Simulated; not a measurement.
# Mn3Be, r2SCAN with spin-orbit coupling: a self-consistent calculation at fixed positions

Program: an electronic-structure code (development build), plane waves with its own PAW datasets. The cell is a crystal's, with a point defect. It was generated, and needn't be a real material.

## Input

Lengths are in Å, energies in eV and positions fractional. Keys for the starting density, mixing and convergence are left out.

```yaml
crystal:
  lattice:
    - [4.222366, 0.024936, -0.016867]
    - [0.024936, 4.266648, 0.021447]
    - [-0.016867, 0.021447, 4.408881]
  atoms:
    - { symbol: Mn, position: [0.046721, 0.537603, 0.494894], spin: 4.5, spin_axis: [-0.00383, 0.00486, 0.99998] }
    - { symbol: Mn, position: [0.544918, 0.974776, 0.471085], spin: -4.5, spin_axis: [-0.00383, 0.00486, 0.99998] }
    - { symbol: Mn, position: [0.495943, 0.574458, 0.008215], spin: 4.5, spin_axis: [-0.00383, 0.00486, 0.99998] }
    - { symbol: Be, position: [0.967157, 0.006147, 0.02796] }
kpoints:
  mp_grid: { grid: [4, 4, 4], shift: [0.0, 0.0, 0.5] }
magnetization:
  noncollinear: true
  spin_orbit: true
scf:
  occupations: { method: fermi_dirac, width: 0.0204 }
hamiltonian:
  pseudopotentials: { kind: paw_fr }
  xc: r2scan
basis:
  ecutwfc: 500
```

## Result

- Free energy: -11799.4973 eV per cell, -2949.8743 eV per atom (its zero depends on the PAW datasets)
- Energy extrapolated to zero smearing: -11799.4959 eV per cell
- Valence electrons: 47
- k-points at the start of the run: 64
- Spin: spinor wavefunctions
- Total spin moment of the cell: about (0.0, 0.0, 4.1) μB

Electrons near each atom are the smooth valence density's integral over a sphere (radii in Å: Mn 1.40, Be 1.31). The spheres may overlap, only waves up to 11 Å⁻¹ are summed, and the values aren't ionic charges. The spin moments are the program's own, under a smooth weight round each atom that overlaps its neighbours', so an atom can show some of a neighbour's spin and they needn't add up to the total.

| Atom | Electrons | Spin moment (x, y, z), μB |
|---|---|---|
| Mn 1 | 13.82 | -0.01, 0.02, 3.95 |
| Mn 2 | 13.86 | 0.01, -0.02, -3.99 |
| Mn 3 | 13.85 | -0.01, 0.02, 3.92 |
| Be 4 | 1.35 | 0.00, 0.00, -0.09 |

Long-wave Fourier components of the smooth valence density, as its integral over the cell times exp(-iG·r), in electrons:

| h k l | d, Å | Re | Im |
|---|---|---|---|
| 0 0 1 | 4.409 | -11.1 | -3.49 |
| 0 1 0 | 4.266 | -9.65 | 10.3 |
| 1 0 0 | 4.222 | -11.2 | -0.22 |
| 0 1 1 | 3.081 | -8.13 | -0.55 |
| 1 0 -1 | 3.061 | -10.5 | -1.92 |
| 0 1 -1 | 3.051 | -9.35 | 1.75 |
| 1 0 1 | 3.037 | -9.55 | 1.94 |
| 1 1 0 | 3.019 | -9.33 | 2.14 |
| 1 -1 0 | 2.983 | -10.0 | 9.95 |
| 1 1 1 | 2.492 | 25.1 | -8.08 |
| 1 1 -1 | 2.489 | 24.7 | -10.9 |
| 1 -1 -1 | 2.485 | 24.1 | -1.30 |
| 1 -1 1 | 2.457 | 25.8 | 1.31 |
| 0 0 2 | 2.204 | 24.1 | 2.57 |

This state isn't known to be the ground state.
